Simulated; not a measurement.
# V2As2, r2SCAN: a self-consistent calculation at fixed positions

Program: an electronic-structure code (development build), plane waves with its own PAW datasets. The cell is a known structure type with other elements put in, at an estimated volume. It was generated, and needn't be a real material.

## Input

Lengths are in Å, energies in eV and positions fractional. Keys for the starting density, mixing and convergence are left out.

```yaml
crystal:
  lattice:
    - [2.88218742, 2.88218742, 0.0]
    - [-2.88218742, 2.88218742, 0.0]
    - [0.0, 0.0, 5.76437483]
  atoms:
    - { symbol: V, position: [0.0, 0.0, 0.0], spin: 2.0 }
    - { symbol: V, position: [0.5, 0.5, 0.5], spin: 2.0 }
    - { symbol: As, position: [0.5, 0.0, 0.25] }
    - { symbol: As, position: [0.0, 0.5, 0.75] }
kpoints:
  mp_grid: { grid: [5, 5, 3], shift: [0.5, 0.5, 0.5] }
magnetization:
  spin_polarized: true
scf:
  occupations: { method: fermi_dirac, width: 0.0207 }
hamiltonian:
  pseudopotentials: { kind: paw }
  xc: r2scan
basis:
  ecutwfc: 500
```

## Result

- Free energy: -15563.7789 eV per cell, -3890.9447 eV per atom (its zero depends on the PAW datasets)
- Energy extrapolated to zero smearing: -15563.7780 eV per cell
- Valence electrons: 56
- k-points at the start of the run: 12
- Spin: collinear
- Total spin moment of the cell: about 4.0 μB

Electrons near each atom are the smooth valence density's integral over a sphere (radii in Å: V 1.40, As 1.40). The spheres may overlap, only waves up to 11 Å⁻¹ are summed, and the values aren't ionic charges. The spin moments are the program's own, from other spheres that don't overlap.

| Atom | Electrons | Spin moment, μB |
|---|---|---|
| V 1 | 11.98 | 1.96 |
| V 2 | 11.98 | 1.96 |
| As 3 | 14.32 | -0.19 |
| As 4 | 14.32 | -0.19 |

Long-wave Fourier components of the smooth valence density, as its integral over the cell times exp(-iG·r), in electrons:

| h k l | d, Å | Re | Im |
|---|---|---|---|
| 0 1 1 | 3.328 | 17.7 | -21.7 |
| 0 1 -1 | 3.328 | 17.7 | 21.7 |
| 1 0 1 | 3.328 | 17.7 | 21.7 |
| 1 0 -1 | 3.328 | 17.7 | -21.7 |
| 1 1 0 | 2.882 | -3.44 | 0.00 |
| 1 -1 0 | 2.882 | -3.44 | 0.00 |
| 0 0 2 | 2.882 | -3.44 | 0.00 |
| 0 2 0 | 2.038 | 26.3 | 0.00 |
| 2 0 0 | 2.038 | 26.3 | 0.00 |
| 1 1 2 | 2.038 | 26.3 | 0.00 |
| 1 1 -2 | 2.038 | 26.3 | 0.00 |
| 1 -1 2 | 2.038 | 26.3 | 0.00 |
| 1 -1 -2 | 2.038 | 26.3 | 0.00 |
| 1 2 1 | 1.738 | 9.61 | 12.0 |

This state isn't known to be the ground state.
